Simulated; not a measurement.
# NiS2, PBE: a self-consistent calculation at fixed positions

Program: an electronic-structure code (development build), plane waves with its own PAW datasets. The cell is a known structure type with other elements put in, at an estimated volume. It was generated, and needn't be a real material.

## Input

Lengths are in Å, energies in eV and positions fractional. Keys for the starting density, mixing and convergence are left out.

```yaml
crystal:
  lattice:
    - [3.341313, 0.0, 0.0]
    - [-1.670657, 0.964556, 5.48641]
    - [1.670657, -2.893667, 0.0]
  atoms:
    - { symbol: Ni, position: [0.0, 0.0, 0.0] }
    - { symbol: S, position: [0.255, 0.765, 0.255] }
    - { symbol: S, position: [0.745, 0.235, 0.745] }
kpoints:
  mp_grid: { grid: [6, 4, 6], shift: [0.0, 0.0, 0.0] }
magnetization:
  spin_polarized: false
scf:
  occupations: { method: gaussian, width: 0.0162 }
  lower_state_search: "off"
hamiltonian:
  pseudopotentials: { kind: paw }
  xc: pbe
basis:
  ecutwfc: 420
```

## Result

- Free energy: -7644.3584 eV per cell, -2548.1195 eV per atom (its zero depends on the PAW datasets)
- Energy extrapolated to zero smearing: -7644.3582 eV per cell
- Valence electrons: 30
- k-points at the start of the run: 47
- Spin: not polarised

Electrons near each atom are the smooth valence density's integral over a sphere (radii in Å: Ni 1.38, S 1.32). The spheres may overlap, only waves up to 11 Å⁻¹ are summed, and the values aren't ionic charges.

| Atom | Electrons |
|---|---|
| Ni 1 | 17.98 |
| S 2 | 5.22 |
| S 3 | 5.22 |

Long-wave Fourier components of the smooth valence density, as its integral over the cell times exp(-iG·r), in electrons:

| h k l | d, Å | Re | Im |
|---|---|---|---|
| 0 1 0 | 5.486 | 17.2 | 0.00 |
| 0 0 1 | 2.850 | 13.1 | 0.00 |
| 1 -1 1 | 2.850 | 13.1 | 0.00 |
| 1 0 0 | 2.850 | 13.1 | 0.00 |
| 0 2 0 | 2.743 | 8.72 | 0.00 |
| 0 1 -1 | 2.730 | 8.60 | 0.00 |
| 1 0 1 | 2.730 | 8.60 | 0.00 |
| 1 -1 0 | 2.730 | 8.60 | 0.00 |
| 0 1 1 | 2.367 | 14.8 | 0.00 |
| 1 1 0 | 2.367 | 14.8 | 0.00 |
| 1 -2 1 | 2.367 | 14.8 | 0.00 |
| 0 2 -1 | 2.173 | 10.7 | 0.00 |
| 1 1 1 | 2.173 | 10.7 | 0.00 |
| 1 -2 0 | 2.173 | 10.7 | 0.00 |

This state isn't known to be the ground state.
